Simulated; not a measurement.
# Sc2B4, a composed functional: a self-consistent calculation at fixed positions

Program: an electronic-structure code (development build), plane waves with its own PAW datasets. The cell is strained, with displaced atoms. It was generated, and needn't be a real material.

## Input

Lengths are in Å, energies in eV and positions fractional. Keys for the starting density, mixing and convergence are left out.

```yaml
crystal:
  lattice:
    - [4.689303, 2.711702, 0.071818]
    - [-1.570593, 2.724679, 0.006574]
    - [0.036454, 0.02953, 3.546261]
  atoms:
    - { symbol: Sc, position: [0.042962, 0.010153, 0.950612] }
    - { symbol: Sc, position: [0.48817, 0.448894, 0.0168] }
    - { symbol: B, position: [0.16628, 0.478843, 0.49058] }
    - { symbol: B, position: [0.677364, 0.021339, 0.476803] }
    - { symbol: B, position: [0.345166, 0.989132, 0.492664] }
    - { symbol: B, position: [0.833474, 0.499374, 0.511292] }
kpoints:
  mp_grid: { grid: [2, 4, 4], shift: [0, 0, 0] }
magnetization:
  spin_polarized: false
scf:
  occupations: { method: cold, width: 0.0274 }
hamiltonian:
  pseudopotentials: { kind: paw }
  xc:
    exchange: pbe
    correlation: pbe
    exx: [{ coeff: 0.266, omega: 0.555 }, { coeff: 0.081 }]
basis:
  ecutwfc: 420
```

## Result

The hybrid ran on the mesh above. Its free energy and density were then corrected to a 4×6×5 mesh, by adding the change that a PBE run showed between the two meshes.

- Free energy: -4900.5947 eV per cell, -816.7658 eV per atom (its zero depends on the PAW datasets)
- Valence electrons: 34
- k-points at the start of the run: 20
- Spin: not polarised

Electrons near each atom are the smooth valence density's integral over a sphere (radii in Å: Sc 1.40, B 1.15). The spheres may overlap, only waves up to 11 Å⁻¹ are summed, and the values aren't ionic charges.

| Atom | Electrons |
|---|---|
| Sc 1 | 9.96 |
| Sc 2 | 9.93 |
| B 3 | 3.25 |
| B 4 | 3.18 |
| B 5 | 3.27 |
| B 6 | 3.16 |

Long-wave Fourier components of the smooth valence density, as its integral over the cell times exp(-iG·r), in electrons:

| h k l | d, Å | Re | Im |
|---|---|---|---|
| 1 0 0 | 5.415 | -0.30 | -2.94 |
| 0 0 1 | 3.545 | 6.98 | 1.15 |
| 0 1 0 | 3.145 | 0.33 | -2.86 |
| 1 0 1 | 3.003 | -0.02 | 0.53 |
| 1 0 -1 | 2.931 | -0.90 | -4.79 |
| 1 1 0 | 2.721 | 8.41 | 0.35 |
| 1 -1 0 | 2.718 | 8.69 | -2.48 |
| 2 0 0 | 2.708 | 8.18 | -1.94 |
| 0 1 1 | 2.357 | -0.06 | 0.19 |
| 0 1 -1 | 2.348 | 0.13 | -3.46 |
| 2 0 1 | 2.180 | 10.2 | -0.87 |
| 1 1 1 | 2.176 | 10.4 | 1.23 |
| 1 -1 1 | 2.167 | 10.3 | -1.07 |
| 1 -1 -1 | 2.147 | 9.55 | -2.93 |

This state isn't known to be the ground state.
